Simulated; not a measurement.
# PHf, r2SCAN with spin-orbit coupling: a self-consistent calculation at fixed positions

Program: an electronic-structure code (development build), plane waves with its own PAW datasets. The cell is a known structure type with other elements put in, at an estimated volume. It was generated, and needn't be a real material.

## Input

Lengths are in Å, energies in eV and positions fractional. Keys for the starting density, mixing and convergence are left out.

```yaml
crystal:
  lattice:
    - [0.0, 2.590477, 2.590477]
    - [2.590477, 0.0, 2.590477]
    - [2.590477, 2.590477, 0.0]
  atoms:
    - { symbol: P, position: [0.0, 0.0, 0.0] }
    - { symbol: Hf, position: [0.5, 0.5, 0.5] }
kpoints:
  mp_grid: { grid: [6, 6, 6], shift: [0.0, 0.0, 0.0] }
magnetization:
  noncollinear: true
  spin_orbit: true
scf:
  occupations: { method: fermi_dirac, width: 0.0189 }
hamiltonian:
  pseudopotentials: { kind: paw_fr }
  xc: r2scan
basis:
  ecutwfc: 500
```

## Result

- Free energy: -16469.1403 eV per cell, -8234.5702 eV per atom (its zero depends on the PAW datasets)
- Energy extrapolated to zero smearing: -16469.1388 eV per cell
- Valence electrons: 31
- k-points at the start of the run: 16
- Spin: spinor wavefunctions, with every site's spin moment under 0.01 μB

Electrons near each atom are the smooth valence density's integral over a sphere (radii in Å: P 1.39, Hf 1.40). The spheres may overlap, only waves up to 11 Å⁻¹ are summed, and the values aren't ionic charges.

| Atom | Electrons |
|---|---|
| P 1 | 5.08 |
| Hf 2 | 24.10 |

Long-wave Fourier components of the smooth valence density, as the integral over the cell of the density times exp(-iG·r), in electrons:

| h k l | d, Å | Re | Im |
|---|---|---|---|
| 0 0 1 | 2.991 | -15.5 | 0.00 |
| 0 1 0 | 2.991 | -15.5 | 0.00 |
| 1 0 0 | 2.991 | -15.5 | 0.00 |
| 1 1 1 | 2.991 | -15.5 | 0.00 |
| 0 1 1 | 2.591 | 16.9 | 0.00 |
| 1 0 1 | 2.591 | 16.9 | 0.00 |
| 1 1 0 | 2.591 | 16.9 | 0.00 |
| 0 1 -1 | 1.832 | 10.9 | 0.00 |
| 1 0 -1 | 1.832 | 10.9 | 0.00 |
| 1 1 2 | 1.832 | 10.9 | 0.00 |
| 1 2 1 | 1.832 | 10.9 | 0.00 |
| 1 -1 0 | 1.832 | 10.9 | 0.00 |
| 2 1 1 | 1.832 | 10.9 | 0.00 |
| 0 1 2 | 1.562 | -8.69 | 0.00 |

This state isn't known to be the ground state.
